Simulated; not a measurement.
# KI, PBE: a self-consistent calculation at fixed positions

Program: an electronic-structure code (development build), plane waves with its own PAW datasets. The cell matches entry 9008654 of the Crystallography Open Database, at 1.018 times its volume per atom.

## Input

Lengths are in Å, energies in eV and positions fractional. Keys for the starting density, mixing and convergence are left out.

```yaml
crystal:
  lattice:
    - [0.0, 3.554462, 3.554462]
    - [3.554462, 0.0, 3.554462]
    - [3.554462, 3.554462, 0.0]
  atoms:
    - { symbol: K, position: [0.0, 0.0, 0.0] }
    - { symbol: I, position: [0.5, 0.5, 0.5] }
kpoints:
  mp_grid: { grid: [5, 5, 5], shift: [0.0, 0.0, 0.0] }
magnetization:
  spin_polarized: false
scf:
  occupations: { method: fermi_dirac }
  lower_state_search: "off"
hamiltonian:
  pseudopotentials: { kind: paw }
  xc: pbe
basis:
  ecutwfc: 420
```

## Result

- Free energy: -9053.6946 eV per cell, -4526.8473 eV per atom (its zero depends on the PAW datasets)
- Energy extrapolated to zero smearing: -9053.6946 eV per cell
- Valence electrons: 26
- k-points at the start of the run: 10
- Spin: not polarised

Electrons near each atom are the smooth valence density's integral over a sphere (radii in Å: K 1.40, I 1.40). The spheres may overlap, only waves up to 11 Å⁻¹ are summed, and the values aren't ionic charges.

| Atom | Electrons |
|---|---|
| K 1 | 7.81 |
| I 2 | 15.15 |

Long-wave Fourier components of the smooth valence density, as its integral over the cell times exp(-iG·r), in electrons:

| h k l | d, Å | Re | Im |
|---|---|---|---|
| 0 0 1 | 4.104 | -6.40 | 0.00 |
| 0 1 0 | 4.104 | -6.40 | 0.00 |
| 1 0 0 | 4.104 | -6.40 | 0.00 |
| 1 1 1 | 4.104 | -6.40 | 0.00 |
| 0 1 1 | 3.554 | 17.4 | 0.00 |
| 1 0 1 | 3.554 | 17.4 | 0.00 |
| 1 1 0 | 3.554 | 17.4 | 0.00 |
| 0 1 -1 | 2.513 | 12.7 | 0.00 |
| 1 0 -1 | 2.513 | 12.7 | 0.00 |
| 1 1 2 | 2.513 | 12.7 | 0.00 |
| 1 2 1 | 2.513 | 12.7 | 0.00 |
| 1 -1 0 | 2.513 | 12.7 | 0.00 |
| 2 1 1 | 2.513 | 12.7 | 0.00 |
| 0 1 2 | 2.143 | -3.68 | 0.00 |

This state isn't known to be the ground state.
